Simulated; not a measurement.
# Sb2Na2Ti2O, PBE +U: a self-consistent calculation at fixed positions

Program: an electronic-structure code (development build), plane waves with its own PAW datasets. The cell is a slab in vacuum. It was generated, and needn't be a real material.

## Input

Lengths are in Å, energies in eV and positions fractional. Keys for the starting density, mixing and convergence are left out.

```yaml
crystal:
  lattice:
    - [4.277156, 0.0, 0.0]
    - [-0.175309, 4.248377, 0.0]
    - [0.0, 0.0, 22.87380221]
  atoms:
    - { symbol: Sb, position: [0.227657, 0.25101, 0.41529421] }
    - { symbol: Sb, position: [0.193925, 0.273844, 0.58766954] }
    - { symbol: Na, position: [0.674105, 0.796503, 0.62839584] }
    - { symbol: Na, position: [0.713197, 0.752593, 0.37160416] }
    - { symbol: Ti, position: [0.686518, 0.295162, 0.50738354] }
    - { symbol: Ti, position: [0.22733, 0.808976, 0.49920275] }
    - { symbol: O, position: [0.684189, 0.770505, 0.50710743] }
kpoints:
  mp_grid: { grid: [4, 4, 1], shift: [0.5, 0.5, 0.0] }
magnetization:
  spin_polarized: true
scf:
  occupations: { method: fermi_dirac, width: 0.0138 }
hamiltonian:
  pseudopotentials: { kind: paw }
  xc: pbe
  hubbard:
    projectors: all-electron-ortho-atomic
    sites: [{ species: Ti, l: d, u: 3.51, j: 0.95 }]
efield:
  axis: 3
  dipole_correction: true
  amplitude: -0.219
basis:
  ecutwfc: 420
```

## Result

- Free energy: -21508.6807 eV per cell, -3072.6687 eV per atom (its zero depends on the PAW datasets)
- Energy extrapolated to zero smearing: -21508.6807 eV per cell
- Valence electrons: 78
- k-points at the start of the run: 8
- Spin: collinear
- Total spin moment of the cell: about 2.0 μB

Electrons near each atom are the smooth valence density's integral over a sphere (radii in Å: Sb 1.40, Na 1.40, Ti 1.40, O 0.95). The spheres may overlap, only waves up to 11 Å⁻¹ are summed, and the values aren't ionic charges. The spin moments are the program's own, from other spheres that don't overlap.

| Atom | Electrons | Spin moment, μB |
|---|---|---|
| Sb 1 | 13.28 | -0.04 |
| Sb 2 | 13.31 | -0.04 |
| Na 3 | 8.25 | 0.00 |
| Na 4 | 8.23 | 0.00 |
| Ti 5 | 10.95 | 0.72 |
| Ti 6 | 10.98 | 0.60 |
| O 7 | 5.71 | -0.01 |

Long-wave Fourier components of the smooth valence density, as its integral over the cell times exp(-iG·r), in electrons:

| h k l | d, Å | Re | Im |
|---|---|---|---|
| 0 0 1 | 22.874 | -67.5 | 1.04 |
| 0 0 2 | 11.437 | 41.6 | -1.75 |
| 0 0 3 | 7.625 | -13.3 | 2.06 |
| 0 0 4 | 5.718 | -4.90 | -2.09 |
| 0 0 5 | 4.575 | 7.48 | 2.09 |
| 1 0 0 | 4.274 | -3.95 | -4.09 |
| 0 1 0 | 4.248 | 1.92 | -3.29 |
| 1 0 1 | 4.201 | 2.87 | 4.79 |
| 1 0 -1 | 4.201 | 3.50 | 5.28 |
| 0 1 1 | 4.177 | -0.93 | 4.84 |
| 0 1 -1 | 4.177 | -2.04 | 3.83 |
| 1 0 2 | 4.003 | -0.64 | -6.24 |
| 1 0 -2 | 4.003 | -2.55 | -6.55 |
| 0 1 2 | 3.982 | -0.27 | -6.30 |

This state isn't known to be the ground state.
